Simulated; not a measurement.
# Cu2Ba2Te5Y2, r2SCAN: a self-consistent calculation at fixed positions

Program: an electronic-structure code (development build), plane waves with its own PAW datasets. The cell is a crystal's, with a point defect. It was generated, and needn't be a real material.

## Input

Lengths are in Å, energies in eV and positions fractional. Keys for the starting density, mixing and convergence are left out.

```yaml
crystal:
  lattice:
    - [4.34613, 0.042179, -0.018752]
    - [2.102593, -7.452114, 0.082604]
    - [0.048093, 0.141191, -10.612096]
  atoms:
    - { symbol: Cu, position: [0.493263, 0.062703, 0.742918] }
    - { symbol: Cu, position: [0.591231, 0.952079, 0.229136] }
    - { symbol: Ba, position: [0.735255, 0.490455, 0.766343] }
    - { symbol: Ba, position: [0.319058, 0.505584, 0.259379] }
    - { symbol: Te, position: [0.388371, 0.289743, 0.936329] }
    - { symbol: Te, position: [0.629888, 0.734676, 0.07391] }
    - { symbol: Te, position: [0.35079, 0.278227, 0.554131] }
    - { symbol: "Y", position: [0.95768, 0.017951, 0.00385] }
    - { symbol: "Y", position: [0.039924, 0.993467, 0.489077] }
    - { symbol: Te, position: [0.146233, 0.85436, 0.749705] }
    - { symbol: Te, position: [0.873194, 0.145558, 0.260361] }
kpoints:
  mp_grid: { grid: [4, 3, 2], shift: [0.5, 0.5, 0.0] }
magnetization:
  spin_polarized: false
scf:
  occupations: { method: fermi_dirac }
  lower_state_search: "off"
hamiltonian:
  pseudopotentials: { kind: paw }
  xc: r2scan
basis:
  ecutwfc: 500
```

## Result

- Free energy: -67896.5583 eV per cell, -6172.4144 eV per atom (its zero depends on the PAW datasets)
- Energy extrapolated to zero smearing: -67896.5319 eV per cell
- Valence electrons: 160
- k-points at the start of the run: 12
- Spin: not polarised

Electrons near each atom are the smooth valence density's integral over a sphere (radii in Å: Cu 1.40, Ba 1.40, Te 1.40, Y 1.40). The spheres may overlap, only waves up to 11 Å⁻¹ are summed, and the values aren't ionic charges.

| Atom | Electrons |
|---|---|
| Cu 1 | 18.55 |
| Cu 2 | 18.97 |
| Ba 3 | 7.40 |
| Ba 4 | 7.35 |
| Te 5 | 14.34 |
| Te 6 | 14.36 |
| Te 7 | 14.28 |
| Y 8 | 8.88 |
| Y 9 | 8.82 |
| Te 10 | 14.33 |
| Te 11 | 14.56 |

Long-wave Fourier components of the smooth valence density, as its integral over the cell times exp(-iG·r), in electrons:

| h k l | d, Å | Re | Im |
|---|---|---|---|
| 0 0 1 | 10.609 | 14.3 | 3.37 |
| 0 1 0 | 7.470 | 46.8 | -16.3 |
| 0 1 -1 | 6.183 | -8.28 | 16.0 |
| 0 1 1 | 6.036 | 5.24 | 10.2 |
| 0 0 2 | 5.305 | -29.6 | -10.9 |
| 0 1 -2 | 4.378 | -36.9 | -3.75 |
| 0 1 2 | 4.274 | -12.0 | -14.6 |
| 1 0 0 | 4.194 | -28.2 | -0.66 |
| 1 1 0 | 4.152 | -11.7 | 18.0 |
| 1 0 1 | 3.921 | 16.8 | 9.49 |
| 1 0 -1 | 3.880 | -37.0 | 18.9 |
| 1 1 1 | 3.867 | -9.81 | -6.72 |
| 1 1 -1 | 3.865 | -1.84 | -0.99 |
| 0 2 0 | 3.735 | 9.31 | 4.20 |

This state isn't known to be the ground state.
